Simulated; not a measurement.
# Se2, a composed functional: a self-consistent calculation at fixed positions

Program: an electronic-structure code (development build), plane waves with its own PAW datasets. The system is an isolated atom, molecule or cluster in a periodic box.

## Input

Lengths are in Å, energies in eV and positions fractional. Keys for the starting density, mixing and convergence are left out.

```yaml
crystal:
  lattice:
    - [12.3363, 0.0, 0.0]
    - [0.0, 12.437705, 0.0]
    - [0.0, 0.0, 10.175971]
  atoms:
    - { symbol: Se, position: [0.433564, 0.605825, 0.612217] }
    - { symbol: Se, position: [0.378533, 0.446987, 0.678824] }
kpoints:
  mp_grid: { grid: [1, 1, 1], shift: [0.0, 0.0, 0.0] }
magnetization:
  spin_polarized: false
scf:
  occupations: { method: fermi_dirac, width: 0.0982 }
  lower_state_search: "off"
hamiltonian:
  pseudopotentials: { kind: paw }
  xc: { exchange: { slater: 0.65, rpw86: 0.35 }, correlation: lyp }
basis:
  ecutwfc: 420
```

## Result

- Free energy: -10797.9980 eV per cell, -5398.9990 eV per atom (its zero depends on the PAW datasets)
- Energy extrapolated to zero smearing: -10797.8619 eV per cell
- Valence electrons: 32
- k-points at the start of the run: 1
- Spin: not polarised

Electrons near each atom are the smooth valence density's integral over a sphere (radii in Å: Se 1.40). The spheres may overlap, only waves up to 11 Å⁻¹ are summed, and the values aren't ionic charges.

| Atom | Electrons |
|---|---|
| Se 1 | 14.85 |
| Se 2 | 14.85 |

Long-wave Fourier components of the smooth valence density, as its integral over the cell times exp(-iG·r), in electrons:

| h k l | d, Å | Re | Im |
|---|---|---|---|
| 0 1 0 | 12.438 | -27.0 | 4.52 |
| 1 0 0 | 12.336 | -25.4 | -17.0 |
| 0 0 1 | 10.176 | -18.3 | 23.8 |
| 1 1 0 | 8.759 | 21.6 | 9.77 |
| 1 -1 0 | 8.759 | 20.8 | 19.7 |
| 0 1 1 | 7.876 | 13.5 | -25.2 |
| 0 1 -1 | 7.876 | 16.7 | 15.5 |
| 1 0 1 | 7.850 | 28.2 | -9.48 |
| 1 0 -1 | 7.850 | 1.83 | 27.6 |
| 1 1 1 | 6.638 | -23.0 | 12.2 |
| 1 1 -1 | 6.638 | -4.28 | -18.1 |
| 1 -1 1 | 6.638 | -24.7 | 3.94 |
| 1 -1 -1 | 6.638 | 2.87 | -28.7 |
| 0 2 0 | 6.219 | 14.8 | -5.10 |

This state isn't known to be the ground state.
